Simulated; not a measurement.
# F6Ni2, r2SCAN with spin-orbit coupling: a self-consistent calculation at fixed positions

Program: an electronic-structure code (development build), plane waves with its own PAW datasets. The cell is a known structure type with other elements put in, at an estimated volume. It was generated, and needn't be a real material.

## Input

Lengths are in Å, energies in eV and positions fractional. Keys for the starting density, mixing and convergence are left out.

```yaml
crystal:
  lattice:
    - [2.302191, -4.448983, 0.0]
    - [2.302191, -1.628838, -4.14009]
    - [5.449917, 0.0, 0.0]
  atoms:
    - { symbol: F, position: [0.38, 0.75, 0.75] }
    - { symbol: F, position: [0.12, 0.38, 0.75] }
    - { symbol: F, position: [0.75, 0.12, 0.75] }
    - { symbol: F, position: [0.62, 0.25, 0.25] }
    - { symbol: F, position: [0.88, 0.62, 0.25] }
    - { symbol: F, position: [0.25, 0.88, 0.25] }
    - { symbol: Ni, position: [0.0, 0.0, 0.0], spin: 2, spin_axis: [1.0, 0.0, 0.0] }
    - { symbol: Ni, position: [0.5, 0.5, 0.5], spin: 2, spin_axis: [1.0, 0.0, 0.0] }
kpoints:
  mp_grid: { grid: [4, 4, 4], shift: [0.0, 0.0, 0.5] }
magnetization:
  noncollinear: true
  spin_orbit: true
scf:
  occupations: { method: methfessel_paxton, width: 0.0387 }
hamiltonian:
  pseudopotentials: { kind: paw_fr }
  xc: r2scan
basis:
  ecutwfc: 500
```

## Result

- Free energy: -16543.0447 eV per cell, -2067.8806 eV per atom (its zero depends on the PAW datasets)
- Energy extrapolated to zero smearing: -16543.0448 eV per cell
- Valence electrons: 78
- k-points at the start of the run: 20
- Spin: spinor wavefunctions
- Total spin moment of the cell: about (2.0, 0.0, 0.0) μB

Electrons near each atom are the smooth valence density's integral over a sphere (radii in Å: F 0.96, Ni 1.38). The spheres may overlap, only waves up to 11 Å⁻¹ are summed, and the values aren't ionic charges. The spin moments are the program's own, under a smooth weight round each atom that overlaps its neighbours', so an atom can show some of a neighbour's spin and they needn't add up to the total.

| Atom | Electrons | Spin moment (x, y, z), μB |
|---|---|---|
| F 1 | 6.66 | 0.06, 0.00, 0.00 |
| F 2 | 6.66 | 0.06, 0.00, 0.00 |
| F 3 | 6.66 | 0.06, 0.00, 0.00 |
| F 4 | 6.66 | 0.06, 0.00, 0.00 |
| F 5 | 6.66 | 0.06, 0.00, 0.00 |
| F 6 | 6.66 | 0.06, 0.00, 0.00 |
| Ni 7 | 17.66 | 1.01, 0.01, -0.01 |
| Ni 8 | 17.66 | 1.01, -0.01, 0.01 |

Long-wave Fourier components of the smooth valence density, as its integral over the cell times exp(-iG·r), in electrons:

| h k l | d, Å | Re | Im |
|---|---|---|---|
| 1 1 0 | 3.677 | 33.0 | 0.00 |
| 0 1 1 | 3.677 | 33.0 | 0.00 |
| 1 0 1 | 3.677 | 33.0 | 0.00 |
| 0 1 -1 | 2.707 | 21.4 | 0.00 |
| 1 0 -1 | 2.707 | 21.4 | 0.00 |
| 1 1 2 | 2.707 | 21.4 | 0.00 |
| 1 -1 0 | 2.505 | 10.3 | 0.00 |
| 1 2 1 | 2.505 | 10.3 | 0.00 |
| 2 1 1 | 2.505 | 10.3 | 0.00 |
| 0 0 2 | 2.310 | -4.22 | 0.00 |
| 1 -1 1 | 2.202 | -21.4 | 0.00 |
| 1 -1 -1 | 2.202 | 21.4 | 0.00 |
| 1 2 0 | 2.202 | 21.4 | 0.00 |
| 2 1 0 | 2.202 | -21.4 | 0.00 |

This state isn't known to be the ground state.
